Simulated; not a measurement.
# CsF6Bi, PBE: a self-consistent calculation at fixed positions

Program: an electronic-structure code (development build), plane waves with its own PAW datasets. The cell matches entry 1527499 of the Crystallography Open Database, at 1.007 times its volume per atom.

## Input

Lengths are in Å, energies in eV and positions fractional. Keys for the starting density, mixing and convergence are left out.

```yaml
crystal:
  lattice:
    - [3.974219, 2.294513, 2.764413]
    - [-3.974219, 2.294513, 2.764413]
    - [0.0, -4.589035, 2.764413]
  atoms:
    - { symbol: Cs, position: [0.5, 0.5, 0.5], spin: 0.125 }
    - { symbol: F, position: [0.716, 0.789, 0.103], spin: 0.125 }
    - { symbol: F, position: [0.103, 0.716, 0.789], spin: 0.125 }
    - { symbol: F, position: [0.789, 0.103, 0.716], spin: 0.125 }
    - { symbol: F, position: [0.284, 0.211, 0.897], spin: 0.125 }
    - { symbol: F, position: [0.897, 0.284, 0.211], spin: 0.125 }
    - { symbol: F, position: [0.211, 0.897, 0.284], spin: 0.125 }
    - { symbol: Bi, position: [0.0, 0.0, 0.0], spin: 0.125 }
kpoints:
  mp_grid: { grid: [4, 4, 4], shift: [0.5, 0.5, 0.5] }
magnetization:
  spin_polarized: true
scf:
  occupations: { method: fermi_dirac, width: 0.036 }
hamiltonian:
  pseudopotentials: { kind: paw }
  xc: pbe
basis:
  ecutwfc: 420
total_charge: 1.0
```

## Result

- Free energy: -22918.3629 eV per cell, -2864.7954 eV per atom (its zero depends on the PAW datasets)
- Energy extrapolated to zero smearing: -22918.3395 eV per cell
- Valence electrons: 65
- k-points at the start of the run: 12
- Spin: collinear
- Total spin moment of the cell: about 1.0 μB

Electrons near each atom are the smooth valence density's integral over a sphere (radii in Å: Cs 1.40, F 0.96, Bi 1.40). The spheres may overlap, only waves up to 11 Å⁻¹ are summed, and the values aren't ionic charges. The spin moments are the program's own, from other spheres that don't overlap.

| Atom | Electrons | Spin moment, μB |
|---|---|---|
| Cs 1 | 6.64 | 0.03 |
| F 2 | 6.63 | 0.15 |
| F 3 | 6.63 | 0.15 |
| F 4 | 6.63 | 0.15 |
| F 5 | 6.63 | 0.15 |
| F 6 | 6.63 | 0.15 |
| F 7 | 6.63 | 0.15 |
| Bi 8 | 13.55 | 0.00 |

Long-wave Fourier components of the smooth valence density, as its integral over the cell times exp(-iG·r), in electrons:

| h k l | d, Å | Re | Im |
|---|---|---|---|
| 0 0 1 | 5.297 | 16.1 | 0.00 |
| 0 1 0 | 5.297 | 16.1 | 0.00 |
| 1 0 0 | 5.297 | 16.1 | 0.00 |
| 0 1 -1 | 3.974 | 11.3 | 0.00 |
| 1 -1 0 | 3.974 | 11.3 | 0.00 |
| 1 0 -1 | 3.974 | 11.3 | 0.00 |
| 1 0 1 | 3.552 | 15.3 | 0.00 |
| 0 1 1 | 3.552 | 15.3 | 0.00 |
| 1 1 0 | 3.552 | 15.3 | 0.00 |
| 1 -1 1 | 3.179 | 11.6 | 0.00 |
| 1 -1 -1 | 3.179 | 11.6 | 0.00 |
| 1 1 -1 | 3.179 | 11.6 | 0.00 |
| 1 1 1 | 2.764 | -19.4 | 0.00 |
| 0 0 2 | 2.648 | -6.26 | 0.00 |

This state isn't known to be the ground state.
